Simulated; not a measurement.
# CsS3Co, PBE with spin-orbit coupling: a self-consistent calculation at fixed positions

Program: an electronic-structure code (development build), plane waves with its own PAW datasets. The cell is a known structure type with other elements put in, then strained and with its atoms displaced. It was generated, and needn't be a real material.

## Input

Lengths are in Å, energies in eV and positions fractional. Keys for the starting density, mixing and convergence are left out.

```yaml
crystal:
  lattice:
    - [4.519399, -0.036909, -0.083863]
    - [-0.036909, 4.442304, -0.008027]
    - [-0.083863, -0.008027, 4.548332]
  atoms:
    - { symbol: Cs, position: [0.070226, 0.058044, 0.940429] }
    - { symbol: S, position: [0.993044, 0.520359, 0.429008] }
    - { symbol: S, position: [0.470982, 0.000394, 0.487156] }
    - { symbol: S, position: [0.473463, 0.494689, 0.98253] }
    - { symbol: Co, position: [0.545938, 0.436457, 0.509478], spin: 3, spin_axis: [0.27822, 0.28233, 0.91809] }
kpoints:
  mp_grid: { grid: [4, 4, 4], shift: [0.5, 0.5, 0.0] }
magnetization:
  noncollinear: true
  spin_orbit: true
scf:
  occupations: { method: gaussian, width: 0.0649 }
hamiltonian:
  pseudopotentials: { kind: paw_fr }
  xc: pbe
basis:
  ecutwfc: 420
```

## Result

- Free energy: -13506.4069 eV per cell, -2701.2814 eV per atom (its zero depends on the PAW datasets)
- Energy extrapolated to zero smearing: -13506.4022 eV per cell
- Valence electrons: 44
- k-points at the start of the run: 64
- Spin: spinor wavefunctions
- Total spin moment of the cell: about (0.9, 0.4, 0.2) μB

Electrons near each atom are the smooth valence density's integral over a sphere (radii in Å: Cs 1.40, S 1.32, Co 1.39). The spheres may overlap, only waves up to 11 Å⁻¹ are summed, and the values aren't ionic charges. The spin moments are the program's own, under a smooth weight round each atom that overlaps its neighbours', so an atom can show some of a neighbour's spin and they needn't add up to the total.

| Atom | Electrons | Spin moment (x, y, z), μB |
|---|---|---|
| Cs 1 | 6.86 | 0.02, 0.01, 0.01 |
| S 2 | 5.36 | 0.05, 0.02, 0.01 |
| S 3 | 5.53 | 0.16, 0.07, 0.03 |
| S 4 | 5.36 | 0.07, 0.03, 0.02 |
| Co 5 | 17.40 | 0.52, 0.24, 0.11 |

Long-wave Fourier components of the smooth valence density, as its integral over the cell times exp(-iG·r), in electrons:

| h k l | d, Å | Re | Im |
|---|---|---|---|
| 0 0 1 | 4.546 | -13.3 | 1.19 |
| 1 0 0 | 4.517 | -13.1 | 0.61 |
| 0 1 0 | 4.442 | -12.5 | -7.20 |
| 1 0 -1 | 3.265 | 12.4 | -4.22 |
| 1 -1 0 | 3.193 | 10.5 | -9.18 |
| 0 1 -1 | 3.183 | 10.7 | 2.47 |
| 0 1 1 | 3.171 | 12.5 | 4.64 |
| 1 0 1 | 3.146 | 12.8 | -6.03 |
| 1 1 0 | 3.141 | 12.2 | -0.59 |
| 1 -1 -1 | 2.642 | -1.52 | 5.74 |
| 1 1 -1 | 2.619 | -4.98 | -4.60 |
| 1 -1 1 | 2.585 | -1.23 | 10.7 |
| 1 1 1 | 2.550 | -4.34 | 0.32 |
| 0 0 2 | 2.273 | 14.9 | 1.13 |

This state isn't known to be the ground state.
